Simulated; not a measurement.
# Cs4C4N4S4, PBE: a self-consistent calculation at fixed positions

Program: an electronic-structure code (development build), plane waves with its own PAW datasets. The cell is strained, with displaced atoms. It was generated, and needn't be a real material.

## Input

Lengths are in Å, energies in eV and positions fractional. Keys for the starting density, mixing and convergence are left out.

```yaml
crystal:
  lattice:
    - [8.012203, -0.017622, -0.032307]
    - [-0.013986, 6.127237, -0.05576]
    - [-0.03374, -0.073372, 8.106382]
  atoms:
    - { symbol: Cs, position: [0.174684, 0.254941, 0.11012] }
    - { symbol: Cs, position: [0.333499, 0.747211, 0.605025] }
    - { symbol: Cs, position: [0.681585, 0.251974, 0.386447] }
    - { symbol: Cs, position: [0.825163, 0.750735, 0.895081] }
    - { symbol: C, position: [0.173374, 0.246104, 0.553344] }
    - { symbol: C, position: [0.322137, 0.752165, 0.06443] }
    - { symbol: C, position: [0.675213, 0.249095, 0.940004] }
    - { symbol: C, position: [0.828948, 0.755366, 0.434871] }
    - { symbol: "N", position: [0.282103, 0.249162, 0.466089] }
    - { symbol: "N", position: [0.221869, 0.75323, 0.963623] }
    - { symbol: "N", position: [0.779599, 0.24743, 0.034952] }
    - { symbol: "N", position: [0.718833, 0.74526, 0.524801] }
    - { symbol: S, position: [0.019311, 0.253182, 0.687576] }
    - { symbol: S, position: [0.486114, 0.744501, 0.186916] }
    - { symbol: S, position: [0.519034, 0.244464, 0.807236] }
    - { symbol: S, position: [0.978289, 0.75268, 0.311397] }
kpoints:
  mp_grid: { grid: [3, 3, 3], shift: [0.0, 0.5, 0.5] }
magnetization:
  spin_polarized: false
scf:
  occupations: { method: fermi_dirac }
  lower_state_search: "off"
hamiltonian:
  pseudopotentials: { kind: paw }
  xc: pbe
basis:
  ecutwfc: 420
```

## Result

- Free energy: -28837.3263 eV per cell, -1802.3329 eV per atom (its zero depends on the PAW datasets)
- Energy extrapolated to zero smearing: -28837.3263 eV per cell
- Valence electrons: 96
- k-points at the start of the run: 14
- Spin: not polarised

Electrons near each atom are the smooth valence density's integral over a sphere (radii in Å: Cs 1.40, C 1.06, N 1.02, S 1.32). The spheres may overlap, only waves up to 11 Å⁻¹ are summed, and the values aren't ionic charges.

| Atom | Electrons |
|---|---|
| Cs 1 | 6.70 |
| Cs 2 | 6.70 |
| Cs 3 | 6.70 |
| Cs 4 | 6.70 |
| C 5 | 5.04 |
| C 6 | 5.00 |
| C 7 | 5.03 |
| C 8 | 5.09 |
| N 9 | 5.43 |
| N 10 | 5.39 |
| N 11 | 5.42 |
| N 12 | 5.37 |
| S 13 | 5.63 |
| S 14 | 5.66 |
| S 15 | 5.65 |
| S 16 | 5.81 |

Long-wave Fourier components of the smooth valence density, as its integral over the cell times exp(-iG·r), in electrons:

| h k l | d, Å | Re | Im |
|---|---|---|---|
| 0 0 1 | 8.105 | -0.15 | -0.99 |
| 1 0 0 | 8.012 | -0.09 | 0.54 |
| 0 1 0 | 6.126 | -0.07 | 0.01 |
| 1 0 -1 | 5.722 | -0.91 | 0.52 |
| 1 0 1 | 5.675 | 0.13 | -0.24 |
| 0 1 -1 | 4.931 | -3.02 | -0.11 |
| 1 -1 0 | 4.878 | 0.26 | 0.54 |
| 1 1 0 | 4.856 | -0.04 | -0.34 |
| 0 1 1 | 4.845 | 3.36 | 0.28 |
| 1 1 -1 | 4.202 | 12.4 | 0.53 |
| 1 -1 1 | 4.197 | -12.7 | -0.80 |
| 1 -1 -1 | 4.162 | -12.9 | 0.52 |
| 1 1 1 | 4.130 | 12.5 | 0.53 |
| 0 0 2 | 4.053 | 16.2 | 0.50 |

This state isn't known to be the ground state.
